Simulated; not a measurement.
# La2Co2O6, r2SCAN: a self-consistent calculation at fixed positions

Program: an electronic-structure code (development build), plane waves with its own PAW datasets. The cell matches entry 4124852 of the Crystallography Open Database, at 0.971 times its volume per atom.

## Input

Lengths are in Å, energies in eV and positions fractional. Keys for the starting density, mixing and convergence are left out.

```yaml
crystal:
  lattice:
    - [3.78315696, 0.0, 0.0]
    - [0.0, 7.56631392, 0.0]
    - [0.0, 0.0, 3.78315696]
  atoms:
    - { symbol: La, position: [0.0, 0.0, 0.0] }
    - { symbol: La, position: [0.0, 0.5, 0.0] }
    - { symbol: Co, position: [0.5, 0.25, 0.5], spin: 3.0 }
    - { symbol: Co, position: [0.5, 0.75, 0.5], spin: 3.0 }
    - { symbol: O, position: [0.5, 0.25, 0.0] }
    - { symbol: O, position: [0.5, 0.75, 0.0] }
    - { symbol: O, position: [0.0, 0.25, 0.5] }
    - { symbol: O, position: [0.0, 0.75, 0.5] }
    - { symbol: O, position: [0.5, 0.0, 0.5] }
    - { symbol: O, position: [0.5, 0.5, 0.5] }
kpoints:
  mp_grid: { grid: [5, 3, 5], shift: [0.5, 0.0, 0.5] }
magnetization:
  spin_polarized: true
scf:
  occupations: { method: fermi_dirac }
hamiltonian:
  pseudopotentials: { kind: paw }
  xc: r2scan
basis:
  ecutwfc: 500
```

## Result

- Free energy: -26213.5965 eV per cell, -2621.3597 eV per atom (its zero depends on the PAW datasets)
- Energy extrapolated to zero smearing: -26213.5907 eV per cell
- Valence electrons: 92
- k-points at the start of the run: 38 (the crystal's symmetry wasn't imposed)
- Spin: collinear, with every site's spin moment under 0.01 μB

Electrons near each atom are the smooth valence density's integral over a sphere (radii in Å: La 1.40, Co 1.39, O 0.95). The spheres may overlap, only waves up to 11 Å⁻¹ are summed, and the values aren't ionic charges.

| Atom | Electrons |
|---|---|
| La 1 | 8.13 |
| La 2 | 8.13 |
| Co 3 | 18.03 |
| Co 4 | 18.03 |
| O 5 | 5.77 |
| O 6 | 5.77 |
| O 7 | 5.77 |
| O 8 | 5.77 |
| O 9 | 5.77 |
| O 10 | 5.77 |

Long-wave Fourier components of the smooth valence density, as its integral over the cell times exp(-iG·r), in electrons:

| h k l | d, Å | Re | Im |
|---|---|---|---|
| 0 0 1 | 3.783 | -26.4 | 0.00 |
| 0 2 0 | 3.783 | -26.4 | 0.00 |
| 1 0 0 | 3.783 | -26.4 | 0.00 |
| 0 2 1 | 2.675 | 21.4 | 0.00 |
| 0 2 -1 | 2.675 | 21.4 | 0.00 |
| 1 0 1 | 2.675 | 21.4 | 0.00 |
| 1 0 -1 | 2.675 | 21.4 | 0.00 |
| 1 2 0 | 2.675 | 21.4 | 0.00 |
| 1 -2 0 | 2.675 | 21.4 | 0.00 |
| 1 2 1 | 2.184 | 3.89 | 0.00 |
| 1 2 -1 | 2.184 | 3.88 | 0.00 |
| 1 -2 1 | 2.184 | 3.89 | 0.00 |
| 1 -2 -1 | 2.184 | 3.88 | 0.00 |
| 0 0 2 | 1.892 | 37.1 | 0.00 |

This state isn't known to be the ground state.
